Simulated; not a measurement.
# N2Mg4F2, r2SCAN: a self-consistent calculation at fixed positions

Program: an electronic-structure code (development build), plane waves with its own PAW datasets. The cell matches entry 1528308 of the Crystallography Open Database, at 1.004 times its volume per atom.

## Input

Lengths are in Å, energies in eV and positions fractional. Keys for the starting density, mixing and convergence are left out.

```yaml
crystal:
  lattice:
    - [-2.09585389, 2.09585389, 5.02784633]
    - [2.09585389, -2.09585389, 5.02784633]
    - [2.09585389, 2.09585389, -5.02784633]
  atoms:
    - { symbol: "N", position: [0.5, 0.5, 0.0] }
    - { symbol: "N", position: [0.25, 0.75, 0.5] }
    - { symbol: Mg, position: [0.1595, 0.1595, 0.0] }
    - { symbol: Mg, position: [0.9095, 0.4095, 0.5] }
    - { symbol: Mg, position: [0.5905, 0.0905, 0.5] }
    - { symbol: Mg, position: [0.8405, 0.8405, 0.0] }
    - { symbol: F, position: [0.0, 0.0, 0.0] }
    - { symbol: F, position: [0.75, 0.25, 0.5] }
kpoints:
  mp_grid: { grid: [5, 5, 6], shift: [0.5, 0.5, 0.0] }
magnetization:
  spin_polarized: false
scf:
  occupations: { method: gaussian, width: 0.0184 }
  lower_state_search: "off"
hamiltonian:
  pseudopotentials: { kind: paw }
  xc: r2scan
basis:
  ecutwfc: 500
```

## Result

- Free energy: -10088.7297 eV per cell, -1261.0912 eV per atom (its zero depends on the PAW datasets)
- Energy extrapolated to zero smearing: -10088.7297 eV per cell
- Valence electrons: 64
- k-points at the start of the run: 48
- Spin: not polarised

Electrons near each atom are the smooth valence density's integral over a sphere (radii in Å: N 1.02, Mg 1.40, F 0.96). The spheres may overlap, only waves up to 11 Å⁻¹ are summed, and the values aren't ionic charges.

| Atom | Electrons |
|---|---|
| N 1 | 4.68 |
| N 2 | 4.68 |
| Mg 3 | 10.54 |
| Mg 4 | 10.54 |
| Mg 5 | 10.54 |
| Mg 6 | 10.54 |
| F 7 | 7.02 |
| F 8 | 7.02 |

Long-wave Fourier components of the smooth valence density, as its integral over the cell times exp(-iG·r), in electrons:

| h k l | d, Å | Re | Im |
|---|---|---|---|
| 0 1 0 | 3.869 | 10.0 | -10.0 |
| 0 1 -1 | 3.869 | 10.0 | 10.0 |
| 1 0 0 | 3.869 | 10.0 | 10.0 |
| 1 0 -1 | 3.869 | 10.0 | -10.0 |
| 1 2 -2 | 2.618 | -11.1 | 11.1 |
| 1 2 -1 | 2.618 | -11.1 | -11.1 |
| 2 1 -2 | 2.618 | -11.1 | -11.1 |
| 2 1 -1 | 2.618 | -11.1 | 11.1 |
| 0 2 -1 | 2.553 | 4.86 | 0.00 |
| 1 1 0 | 2.553 | 4.86 | 0.00 |
| 1 1 -2 | 2.553 | 4.86 | 0.00 |
| 2 0 -1 | 2.553 | 4.86 | 0.00 |
| 2 2 -2 | 2.514 | -1.32 | 0.00 |
| 1 -1 1 | 2.096 | 36.5 | 0.00 |

This state isn't known to be the ground state.
